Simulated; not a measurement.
# Sb9Mo3, a composed functional: a self-consistent calculation at fixed positions

Program: an electronic-structure code (development build), plane waves with its own PAW datasets. The cell is a known structure type with other elements put in, at an estimated volume. It was generated, and needn't be a real material.

## Input

Lengths are in Å, energies in eV and positions fractional. Keys for the starting density, mixing and convergence are left out.

```yaml
crystal:
  lattice:
    - [0.0, 6.613842, 0.0]
    - [6.613842, 0.0, 0.0]
    - [3.306921, 3.306921, -7.885085]
  atoms:
    - { symbol: Sb, position: [0.6084, 0.305, 0.7832] }
    - { symbol: Sb, position: [0.695, 0.3916, 0.2168] }
    - { symbol: Sb, position: [0.6084, 0.9118, 0.7832] }
    - { symbol: Sb, position: [0.0882, 0.3916, 0.2168] }
    - { symbol: Sb, position: [0.5, 0.5, 0.0] }
    - { symbol: Sb, position: [0.7792, 0.5726, 0.4416] }
    - { symbol: Sb, position: [0.4274, 0.2208, 0.5584] }
    - { symbol: Sb, position: [0.7792, 0.9858, 0.4416] }
    - { symbol: Sb, position: [0.0142, 0.2208, 0.5584] }
    - { symbol: Mo, position: [0.1278, 0.6278, 0.7444] }
    - { symbol: Mo, position: [0.3722, 0.8722, 0.2556] }
    - { symbol: Mo, position: [0.0, 0.0, 0.0] }
kpoints:
  mp_grid: { grid: [3, 3, 3], shift: [0.0, 0.0, 0.0] }
magnetization:
  spin_polarized: false
scf:
  occupations: { method: fermi_dirac }
  lower_state_search: "off"
hamiltonian:
  pseudopotentials: { kind: paw }
  xc: { exchange: rpbe, correlation: pbe }
basis:
  ecutwfc: 420
```

## Result

- Free energy: -73301.6427 eV per cell, -6108.4702 eV per atom (its zero depends on the PAW datasets)
- Energy extrapolated to zero smearing: -73301.2820 eV per cell
- Valence electrons: 177
- k-points at the start of the run: 6
- Spin: not polarised

Electrons near each atom are the smooth valence density's integral over a sphere (radii in Å: Sb 1.40, Mo 1.40). The spheres may overlap, only waves up to 11 Å⁻¹ are summed, and the values aren't ionic charges.

| Atom | Electrons |
|---|---|
| Sb 1 | 13.29 |
| Sb 2 | 13.29 |
| Sb 3 | 13.29 |
| Sb 4 | 13.29 |
| Sb 5 | 13.36 |
| Sb 6 | 13.23 |
| Sb 7 | 13.23 |
| Sb 8 | 13.23 |
| Sb 9 | 13.23 |
| Mo 10 | 11.99 |
| Mo 11 | 11.99 |
| Mo 12 | 11.98 |

Long-wave Fourier components of the smooth valence density, as its integral over the cell times exp(-iG·r), in electrons:

| h k l | d, Å | Re | Im |
|---|---|---|---|
| 0 0 1 | 7.885 | -14.2 | 0.00 |
| 0 1 0 | 6.099 | -8.37 | -22.9 |
| 0 1 1 | 6.099 | -8.37 | 22.9 |
| 1 0 0 | 6.099 | -8.37 | 22.9 |
| 1 0 1 | 6.099 | -8.37 | -22.9 |
| 1 1 1 | 4.677 | -1.81 | 0.00 |
| 1 -1 0 | 4.677 | -1.81 | 0.00 |
| 0 1 2 | 4.115 | -8.95 | -0.97 |
| 0 1 -1 | 4.115 | -8.95 | 0.97 |
| 1 0 2 | 4.115 | -8.95 | 0.97 |
| 1 0 -1 | 4.115 | -8.95 | -0.97 |
| 1 1 0 | 4.022 | 7.45 | 0.00 |
| 1 1 2 | 4.022 | 7.45 | 0.00 |
| 1 -1 1 | 4.022 | 7.45 | 0.00 |

This state isn't known to be the ground state.
